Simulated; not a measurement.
# Ir2B2Ba, r2SCAN: a self-consistent calculation at fixed positions

Program: an electronic-structure code (development build), plane waves with its own PAW datasets. The cell matches entry 7209455 of the Crystallography Open Database, at 0.986 times its volume per atom.

## Input

Lengths are in Å, energies in eV and positions fractional. Keys for the starting density, mixing and convergence are left out.

```yaml
crystal:
  lattice:
    - [-1.95834387, 1.95834387, 5.6769577]
    - [1.95834387, -1.95834387, 5.6769577]
    - [1.95834387, 1.95834387, -5.6769577]
  atoms:
    - { symbol: Ir, position: [0.75, 0.25, 0.5] }
    - { symbol: Ir, position: [0.25, 0.75, 0.5] }
    - { symbol: B, position: [0.375, 0.375, 0.0] }
    - { symbol: B, position: [0.625, 0.625, 0.0] }
    - { symbol: Ba, position: [0.0, 0.0, 0.0] }
kpoints:
  mp_grid: { grid: [5, 5, 6], shift: [0.0, 0.0, 0.5] }
magnetization:
  spin_polarized: false
scf:
  occupations: { method: fermi_dirac }
  lower_state_search: "off"
hamiltonian:
  pseudopotentials: { kind: paw }
  xc: r2scan
basis:
  ecutwfc: 500
```

## Result

- Free energy: -30174.6743 eV per cell, -6034.9349 eV per atom (its zero depends on the PAW datasets)
- Energy extrapolated to zero smearing: -30174.6224 eV per cell
- Valence electrons: 50
- k-points at the start of the run: 45
- Spin: not polarised

Electrons near each atom are the smooth valence density's integral over a sphere (radii in Å: Ir 1.40, B 1.15, Ba 1.40). The spheres may overlap, only waves up to 11 Å⁻¹ are summed, and the values aren't ionic charges.

| Atom | Electrons |
|---|---|
| Ir 1 | 15.94 |
| Ir 2 | 15.94 |
| B 3 | 2.46 |
| B 4 | 2.46 |
| Ba 5 | 7.45 |

Long-wave Fourier components of the smooth valence density, as its integral over the cell times exp(-iG·r), in electrons:

| h k l | d, Å | Re | Im |
|---|---|---|---|
| 1 1 -1 | 5.677 | -21.9 | 0.00 |
| 0 1 0 | 3.703 | 2.27 | 0.00 |
| 0 1 -1 | 3.703 | 2.27 | 0.00 |
| 1 0 0 | 3.703 | 2.27 | 0.00 |
| 1 0 -1 | 3.703 | 2.27 | 0.00 |
| 2 2 -2 | 2.838 | 19.3 | 0.00 |
| 0 0 1 | 2.769 | -13.1 | 0.00 |
| 1 -1 0 | 2.769 | -13.1 | 0.00 |
| 1 2 -2 | 2.722 | 4.27 | 0.00 |
| 1 2 -1 | 2.722 | 4.27 | 0.00 |
| 2 1 -2 | 2.722 | 4.27 | 0.00 |
| 2 1 -1 | 2.722 | 4.27 | 0.00 |
| 0 2 -1 | 2.489 | 18.3 | 0.00 |
| 1 1 0 | 2.489 | 18.3 | 0.00 |

This state isn't known to be the ground state.
